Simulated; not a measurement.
# Tl3Au3Sb2, PBE: a self-consistent calculation at fixed positions

Program: an electronic-structure code (development build), plane waves with its own PAW datasets. The cell is a known structure type with other elements put in, then strained and with its atoms displaced. It was generated, and needn't be a real material.

## Input

Lengths are in Å, energies in eV and positions fractional. Keys for the starting density, mixing and convergence are left out.

```yaml
crystal:
  lattice:
    - [3.05101, 5.232404, 0.022058]
    - [-3.04289, 5.227716, 0.010554]
    - [-3.032687, 1.762134, 6.732799]
  atoms:
    - { symbol: Tl, position: [0.52909, 0.981374, 0.509629] }
    - { symbol: Tl, position: [0.085409, 0.83522, 0.243249] }
    - { symbol: Tl, position: [0.899287, 0.173507, 0.782027] }
    - { symbol: Au, position: [0.47622, 0.520113, 0.982092] }
    - { symbol: Au, position: [0.984663, 0.52164, 0.999752] }
    - { symbol: Au, position: [0.470834, 0.035014, 0.001054] }
    - { symbol: Sb, position: [0.243573, 0.485891, 0.770909] }
    - { symbol: Sb, position: [0.730949, 0.500854, 0.277306] }
kpoints:
  mp_grid: { grid: [4, 4, 3], shift: [0.5, 0.0, 0.5] }
magnetization:
  spin_polarized: false
scf:
  occupations: { method: fermi_dirac, width: 0.0522 }
  lower_state_search: "off"
hamiltonian:
  pseudopotentials: { kind: paw }
  xc: pbe
basis:
  ecutwfc: 420
```

## Result

- Free energy: -86746.0285 eV per cell, -10843.2536 eV per atom (its zero depends on the PAW datasets)
- Energy extrapolated to zero smearing: -86746.0216 eV per cell
- Valence electrons: 126
- k-points at the start of the run: 24
- Spin: not polarised

Electrons near each atom are the smooth valence density's integral over a sphere (radii in Å: Tl 1.40, Au 1.40, Sb 1.40). The spheres may overlap, only waves up to 11 Å⁻¹ are summed, and the values aren't ionic charges.

| Atom | Electrons |
|---|---|
| Tl 1 | 11.13 |
| Tl 2 | 11.20 |
| Tl 3 | 11.22 |
| Au 4 | 18.12 |
| Au 5 | 18.07 |
| Au 6 | 18.21 |
| Sb 7 | 14.03 |
| Sb 8 | 13.26 |

Long-wave Fourier components of the smooth valence density, as its integral over the cell times exp(-iG·r), in electrons:

| h k l | d, Å | Re | Im |
|---|---|---|---|
| 0 0 1 | 6.733 | 42.2 | 2.37 |
| 1 0 0 | 5.106 | -9.52 | -1.16 |
| 0 1 1 | 5.092 | -5.95 | -3.97 |
| 1 1 0 | 5.055 | -8.10 | 2.58 |
| 0 1 0 | 4.667 | -19.8 | 0.55 |
| 1 0 -1 | 4.659 | -15.9 | -6.96 |
| 1 1 1 | 4.656 | -18.4 | 2.17 |
| 1 0 1 | 3.658 | 8.17 | -7.84 |
| 0 1 2 | 3.643 | 9.96 | -7.22 |
| 1 1 -1 | 3.622 | 8.60 | 4.69 |
| 0 0 2 | 3.366 | 12.5 | 10.1 |
| 1 1 2 | 3.207 | -30.0 | 6.85 |
| 0 1 -1 | 3.205 | -31.7 | -0.04 |
| 1 0 -2 | 3.196 | -27.7 | -1.33 |

This state isn't known to be the ground state.
